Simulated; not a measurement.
# Co4Br3Cl, PBE +U: a self-consistent calculation at fixed positions

Program: an electronic-structure code (development build), plane waves with its own PAW datasets. The cell is a known structure type with other elements put in, then strained and with its atoms displaced. It was generated, and needn't be a real material.

## Input

Lengths are in Å, energies in eV and positions fractional. Keys for the starting density, mixing and convergence are left out.

```yaml
crystal:
  lattice:
    - [5.680408, 0.026439, 0.02118]
    - [0.026439, 5.905444, -0.060067]
    - [0.02118, -0.060067, 5.788981]
  atoms:
    - { symbol: Co, position: [0.014806, 0.013252, 0.004566], spin: 3.0 }
    - { symbol: Co, position: [0.508124, 0.506685, 0.965725], spin: 3.0 }
    - { symbol: Co, position: [0.492816, 0.028075, 0.482099], spin: -3.0 }
    - { symbol: Co, position: [0.979749, 0.488422, 0.501451], spin: -3.0 }
    - { symbol: Br, position: [0.924023, 0.496679, 0.047737], spin: 0.0 }
    - { symbol: Br, position: [0.037534, 0.981826, 0.512339], spin: 0.0 }
    - { symbol: Br, position: [0.494406, 0.066017, 0.018875], spin: 0.0 }
    - { symbol: Cl, position: [0.48835, 0.467661, 0.50179], spin: 0.0 }
kpoints:
  mp_grid: { grid: [3, 3, 3], shift: [0.0, 0.5, 0.5] }
magnetization:
  spin_polarized: true
scf:
  occupations: { method: fermi_dirac }
  lower_state_search: "off"
hamiltonian:
  pseudopotentials: { kind: paw }
  xc: pbe
  hubbard:
    projectors: all-electron-ortho-atomic
    sites: [{ species: Co, l: d, u_eff: 3.57 }]
basis:
  ecutwfc: 420
```

## Result

- Free energy: -29927.5435 eV per cell, -3740.9429 eV per atom (its zero depends on the PAW datasets)
- Energy extrapolated to zero smearing: -29927.5423 eV per cell
- Valence electrons: 96
- k-points at the start of the run: 14
- Spin: collinear
- Total spin moment of the cell: about 0.0 μB

Electrons near each atom are the smooth valence density's integral over a sphere (radii in Å: Co 1.39, Br 1.40, Cl 1.28). The spheres may overlap, only waves up to 11 Å⁻¹ are summed, and the values aren't ionic charges. The spin moments are the program's own, from other spheres that don't overlap.

| Atom | Electrons | Spin moment, μB |
|---|---|---|
| Co 1 | 15.85 | 1.93 |
| Co 2 | 16.02 | 1.85 |
| Co 3 | 15.93 | -1.89 |
| Co 4 | 15.86 | -1.91 |
| Br 5 | 6.09 | 0.01 |
| Br 6 | 6.04 | 0.00 |
| Br 7 | 6.08 | 0.01 |
| Cl 8 | 6.15 | -0.01 |

Long-wave Fourier components of the smooth valence density, as its integral over the cell times exp(-iG·r), in electrons:

| h k l | d, Å | Re | Im |
|---|---|---|---|
| 0 1 0 | 5.904 | -0.94 | -7.44 |
| 0 0 1 | 5.788 | -0.86 | -0.55 |
| 1 0 0 | 5.680 | -1.25 | 1.24 |
| 0 1 -1 | 4.176 | 1.50 | 5.60 |
| 1 1 0 | 4.112 | 1.26 | -4.48 |
| 0 1 1 | 4.091 | 0.12 | -2.48 |
| 1 -1 0 | 4.075 | 1.48 | -10.2 |
| 1 0 1 | 4.069 | 0.67 | -0.69 |
| 1 0 -1 | 4.039 | -0.04 | 3.45 |
| 1 1 -1 | 3.367 | 38.5 | -9.10 |
| 1 -1 1 | 3.363 | 38.2 | 7.54 |
| 1 1 1 | 3.338 | 38.7 | 1.78 |
| 1 -1 -1 | 3.301 | 39.8 | -3.22 |
| 0 2 0 | 2.952 | 59.2 | -5.57 |

This state isn't known to be the ground state.
